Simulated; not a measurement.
# Fe2Sb4S8, r2SCAN: a self-consistent calculation at fixed positions

Program: an electronic-structure code (development build), plane waves with its own PAW datasets. The cell is a known structure type with other elements put in, then strained and with its atoms displaced. It was generated, and needn't be a real material.

## Input

Lengths are in Å, energies in eV and positions fractional. Keys for the starting density, mixing and convergence are left out.

```yaml
crystal:
  lattice:
    - [-0.075129, 5.549159, 5.559773]
    - [5.478326, -0.028984, 5.513629]
    - [5.422274, 5.446963, 0.027067]
  atoms:
    - { symbol: Fe, position: [0.996406, 0.014338, 0.968166] }
    - { symbol: Fe, position: [0.23506, 0.252391, 0.263794] }
    - { symbol: Sb, position: [0.630094, 0.609829, 0.629588] }
    - { symbol: Sb, position: [0.133138, 0.635027, 0.622872] }
    - { symbol: Sb, position: [0.612208, 0.643736, 0.113412] }
    - { symbol: Sb, position: [0.628424, 0.152135, 0.611221] }
    - { symbol: S, position: [0.384735, 0.375841, 0.391636] }
    - { symbol: S, position: [0.375602, 0.868119, 0.875089] }
    - { symbol: S, position: [0.388065, 0.389622, 0.851885] }
    - { symbol: S, position: [0.855465, 0.41859, 0.867485] }
    - { symbol: S, position: [0.835898, 0.378984, 0.403616] }
    - { symbol: S, position: [0.876328, 0.844677, 0.887437] }
    - { symbol: S, position: [0.369383, 0.868522, 0.373785] }
    - { symbol: S, position: [0.881217, 0.847581, 0.404478] }
kpoints:
  mp_grid: { grid: [3, 3, 3], shift: [0.5, 0.5, 0.0] }
magnetization:
  spin_polarized: false
scf:
  occupations: { method: gaussian, width: 0.0899 }
  lower_state_search: "off"
hamiltonian:
  pseudopotentials: { kind: paw }
  xc: r2scan
basis:
  ecutwfc: 500
```

## Result

- Free energy: -42211.0855 eV per cell, -3015.0775 eV per atom (its zero depends on the PAW datasets)
- Energy extrapolated to zero smearing: -42211.0818 eV per cell
- Valence electrons: 140
- k-points at the start of the run: 14
- Spin: not polarised

Electrons near each atom are the smooth valence density's integral over a sphere (radii in Å: Fe 1.40, Sb 1.40, S 1.32). The spheres may overlap, only waves up to 11 Å⁻¹ are summed, and the values aren't ionic charges.

| Atom | Electrons |
|---|---|
| Fe 1 | 15.08 |
| Fe 2 | 15.04 |
| Sb 3 | 13.01 |
| Sb 4 | 12.98 |
| Sb 5 | 12.97 |
| Sb 6 | 13.01 |
| S 7 | 5.33 |
| S 8 | 5.27 |
| S 9 | 5.37 |
| S 10 | 5.37 |
| S 11 | 5.46 |
| S 12 | 5.37 |
| S 13 | 5.33 |
| S 14 | 5.27 |

Long-wave Fourier components of the smooth valence density, as its integral over the cell times exp(-iG·r), in electrons:

| h k l | d, Å | Re | Im |
|---|---|---|---|
| 1 0 0 | 6.446 | -4.66 | 4.66 |
| 0 1 0 | 6.375 | -7.50 | 4.64 |
| 1 1 1 | 6.329 | -7.05 | -1.43 |
| 0 0 1 | 6.288 | -7.00 | 8.61 |
| 1 1 0 | 5.523 | 4.58 | -2.28 |
| 1 0 1 | 5.511 | -1.97 | 2.86 |
| 0 1 1 | 5.487 | 1.86 | 2.94 |
| 1 -1 0 | 3.935 | 25.6 | -2.20 |
| 2 1 1 | 3.927 | 25.6 | 3.55 |
| 1 0 -1 | 3.899 | 25.6 | -0.99 |
| 1 2 1 | 3.886 | 26.2 | 0.11 |
| 0 1 -1 | 3.876 | 25.7 | 5.14 |
| 1 1 2 | 3.843 | 24.9 | 1.76 |
| 2 0 1 | 3.358 | 25.9 | 25.6 |

This state isn't known to be the ground state.
